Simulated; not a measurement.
# Rb2CrF4, PBE with spin-orbit coupling: a self-consistent calculation at fixed positions

Program: an electronic-structure code (development build), plane waves with its own PAW datasets. The cell is a known structure type with other elements put in, at an estimated volume. It was generated, and needn't be a real material.

## Input

Lengths are in Å, energies in eV and positions fractional. Keys for the starting density, mixing and convergence are left out.

```yaml
crystal:
  lattice:
    - [0.0, 4.17795804, 0.0]
    - [4.17795804, 0.0, 0.0]
    - [2.08897902, 2.08897902, -6.81299738]
  atoms:
    - { symbol: Rb, position: [0.35377, 0.35377, 0.29246] }
    - { symbol: Rb, position: [0.64623, 0.64623, 0.70754] }
    - { symbol: Cr, position: [0.0, 0.0, 0.0], spin: 3, spin_axis: [0.0, 1.0, 0.0] }
    - { symbol: F, position: [0.5, 0.0, 0.0] }
    - { symbol: F, position: [0.0, 0.5, 0.0] }
    - { symbol: F, position: [0.15331, 0.15331, 0.69338] }
    - { symbol: F, position: [0.84669, 0.84669, 0.30662] }
kpoints:
  mp_grid: { grid: [5, 5, 3], shift: [0.5, 0.5, 0.5] }
magnetization:
  noncollinear: true
  spin_orbit: true
scf:
  occupations: { method: fermi_dirac, width: 0.1271 }
hamiltonian:
  pseudopotentials: { kind: paw_fr }
  xc: pbe
basis:
  ecutwfc: 420
```

## Result

- Free energy: -13153.6329 eV per cell, -1879.0904 eV per atom (its zero depends on the PAW datasets)
- Energy extrapolated to zero smearing: -13153.5978 eV per cell
- Valence electrons: 60
- k-points at the start of the run: 38
- Spin: spinor wavefunctions
- Total spin moment of the cell: about (0.0, 4.0, 0.0) μB

Electrons near each atom are the smooth valence density's integral over a sphere (radii in Å: Rb 1.40, Cr 1.40, F 0.96). The spheres may overlap, only waves up to 11 Å⁻¹ are summed, and the values aren't ionic charges. The spin moments are the program's own, under a smooth weight round each atom that overlaps its neighbours', so an atom can show some of a neighbour's spin and they needn't add up to the total.

| Atom | Electrons | Spin moment (x, y, z), μB |
|---|---|---|
| Rb 1 | 7.48 | 0.00, 0.00, 0.00 |
| Rb 2 | 7.48 | 0.00, 0.00, 0.00 |
| Cr 3 | 13.34 | 0.00, 3.37, 0.00 |
| F 4 | 6.73 | 0.00, 0.27, 0.00 |
| F 5 | 6.73 | 0.00, 0.27, 0.00 |
| F 6 | 6.70 | 0.00, 0.13, 0.00 |
| F 7 | 6.70 | 0.00, 0.13, 0.00 |

Long-wave Fourier components of the smooth valence density, as the integral over the cell of the density times exp(-iG·r), in electrons:

| h k l | d, Å | Re | Im |
|---|---|---|---|
| 0 0 1 | 6.813 | 17.5 | 0.00 |
| 0 1 0 | 3.994 | 11.1 | 0.00 |
| 0 1 1 | 3.994 | 11.1 | 0.00 |
| 1 0 0 | 3.994 | 11.1 | 0.00 |
| 1 0 1 | 3.994 | 11.1 | 0.00 |
| 0 0 2 | 3.406 | 4.45 | 0.00 |
| 0 1 2 | 3.075 | 6.63 | 0.00 |
| 0 1 -1 | 3.075 | 6.63 | 0.00 |
| 1 0 2 | 3.075 | 6.63 | 0.00 |
| 1 0 -1 | 3.075 | 6.63 | 0.00 |
| 1 1 1 | 2.954 | 17.6 | 0.00 |
| 1 -1 0 | 2.954 | 17.6 | 0.00 |
| 1 1 0 | 2.710 | -7.21 | 0.00 |
| 1 1 2 | 2.710 | -7.21 | 0.00 |

This state isn't known to be the ground state.
